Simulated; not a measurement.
# CdTe, a composed functional: a self-consistent calculation at fixed positions

Program: an electronic-structure code (development build), plane waves with its own PAW datasets. The cell is a known structure type with other elements put in, then strained and with its atoms displaced. It was generated, and needn't be a real material.

## Input

Lengths are in Å, energies in eV and positions fractional. Keys for the starting density, mixing and convergence are left out.

```yaml
crystal:
  lattice:
    - [0.005098, 3.147536, 3.17926]
    - [3.288106, -0.038855, 3.223214]
    - [3.235347, 3.138731, 0.013904]
  atoms:
    - { symbol: Cd, position: [0.021894, 0.945081, 0.034303] }
    - { symbol: Te, position: [0.20315, 0.247931, 0.314349] }
kpoints:
  mp_grid: { grid: [5, 5, 5], shift: [0.0, 0.0, 0.5] }
magnetization:
  spin_polarized: false
scf:
  occupations: { method: fermi_dirac }
  lower_state_search: "off"
hamiltonian:
  pseudopotentials: { kind: paw }
  xc: { exchange: { pbe: 0.23, b88: 0.77 }, correlation: lda }
basis:
  ecutwfc: 420
```

## Result

- Free energy: -15380.0892 eV per cell, -7690.0446 eV per atom (its zero depends on the PAW datasets)
- Energy extrapolated to zero smearing: -15380.0892 eV per cell
- Valence electrons: 36
- k-points at the start of the run: 63
- Spin: not polarised

Electrons near each atom are the smooth valence density's integral over a sphere (radii in Å: Cd 1.40, Te 1.40). The spheres may overlap, only waves up to 11 Å⁻¹ are summed, and the values aren't ionic charges.

| Atom | Electrons |
|---|---|
| Cd 1 | 18.83 |
| Te 2 | 14.29 |

Long-wave Fourier components of the smooth valence density, as its integral over the cell times exp(-iG·r), in electrons:

| h k l | d, Å | Re | Im |
|---|---|---|---|
| 0 1 0 | 3.752 | 14.5 | -6.06 |
| 1 1 1 | 3.692 | 16.2 | 10.9 |
| 1 0 0 | 3.685 | 18.2 | -12.6 |
| 0 0 1 | 3.672 | 10.4 | -13.4 |
| 0 1 1 | 3.259 | 4.71 | 5.69 |
| 1 1 0 | 3.194 | 4.23 | -0.12 |
| 1 0 1 | 3.162 | 3.27 | -3.73 |
| 1 2 1 | 2.301 | 17.3 | 3.00 |
| 1 -1 0 | 2.286 | 16.3 | -3.07 |
| 1 0 -1 | 2.261 | 16.0 | 5.29 |
| 0 1 -1 | 2.258 | 15.4 | 8.48 |
| 1 1 2 | 2.253 | 16.4 | -5.68 |
| 2 1 1 | 2.237 | 17.2 | -0.19 |
| 0 2 1 | 1.976 | 10.2 | 9.63 |

This state isn't known to be the ground state.
